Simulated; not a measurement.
# Pd2AgCl4, r2SCAN with spin-orbit coupling: a self-consistent calculation at fixed positions

Program: an electronic-structure code (development build), plane waves with its own PAW datasets. The cell is a known structure type with other elements put in, then strained and with its atoms displaced. It was generated, and needn't be a real material.

## Input

Lengths are in Å, energies in eV and positions fractional. Keys for the starting density, mixing and convergence are left out.

```yaml
crystal:
  lattice:
    - [0.002769, 4.673495, 0.034539]
    - [4.644416, 0.002769, -0.006367]
    - [2.333355, 2.285171, -7.096894]
  atoms:
    - { symbol: Pd, position: [0.327588, 0.363302, 0.276953], spin: 1, spin_axis: [0.29868, 0.29251, -0.90842] }
    - { symbol: Pd, position: [0.634461, 0.658329, 0.713762], spin: -1, spin_axis: [0.29868, 0.29251, -0.90842] }
    - { symbol: Ag, position: [0.007277, 0.001745, 0.00386] }
    - { symbol: Cl, position: [0.667011, 0.164915, 0.676926] }
    - { symbol: Cl, position: [0.132084, 0.659902, 0.691848] }
    - { symbol: Cl, position: [0.353758, 0.83498, 0.301354] }
    - { symbol: Cl, position: [0.855068, 0.356388, 0.313048] }
kpoints:
  mp_grid: { grid: [4, 4, 3], shift: [0.5, 0.0, 0.5] }
magnetization:
  noncollinear: true
  spin_orbit: true
scf:
  occupations: { method: fermi_dirac }
hamiltonian:
  pseudopotentials: { kind: paw_fr }
  xc: r2scan
basis:
  ecutwfc: 500
```

## Result

- Free energy: -25886.7587 eV per cell, -3698.1084 eV per atom (its zero depends on the PAW datasets)
- Energy extrapolated to zero smearing: -25886.7005 eV per cell
- Valence electrons: 83
- k-points at the start of the run: 48
- Spin: spinor wavefunctions
- Total spin moment of the cell: about (0.0, 0.0, 0.1) μB

Electrons near each atom are the smooth valence density's integral over a sphere (radii in Å: Pd 1.40, Ag 1.40, Cl 1.28). The spheres may overlap, only waves up to 11 Å⁻¹ are summed, and the values aren't ionic charges. The spin moments are the program's own, under a smooth weight round each atom that overlaps its neighbours', so an atom can show some of a neighbour's spin and they needn't add up to the total.

| Atom | Electrons | Spin moment (x, y, z), μB |
|---|---|---|
| Pd 1 | 17.42 | 0.00, 0.00, 0.00 |
| Pd 2 | 17.33 | -0.01, -0.01, 0.04 |
| Ag 3 | 17.67 | 0.00, 0.00, 0.00 |
| Cl 4 | 6.33 | 0.00, 0.00, 0.01 |
| Cl 5 | 6.32 | 0.00, 0.00, 0.01 |
| Cl 6 | 6.33 | 0.00, 0.00, 0.00 |
| Cl 7 | 6.39 | 0.00, 0.00, 0.00 |

Long-wave Fourier components of the smooth valence density, as its integral over the cell times exp(-iG·r), in electrons:

| h k l | d, Å | Re | Im |
|---|---|---|---|
| 0 0 1 | 7.110 | 1.62 | -0.84 |
| 1 0 0 | 4.459 | 0.05 | -2.07 |
| 1 0 1 | 4.420 | -5.31 | -3.93 |
| 0 1 1 | 4.418 | -3.17 | 0.99 |
| 0 1 0 | 4.411 | -2.55 | 1.34 |
| 0 0 2 | 3.555 | -22.1 | -2.74 |
| 1 0 -1 | 3.353 | 36.6 | 0.34 |
| 0 1 2 | 3.322 | 35.1 | -2.70 |
| 0 1 -1 | 3.313 | 35.6 | -1.74 |
| 1 0 2 | 3.304 | 33.8 | 2.91 |
| 1 1 1 | 3.296 | 22.3 | 1.08 |
| 1 -1 0 | 3.292 | 22.2 | 4.00 |
| 1 -1 -1 | 3.002 | 11.5 | -1.08 |
| 1 1 0 | 3.000 | 9.99 | -1.30 |

This state isn't known to be the ground state.
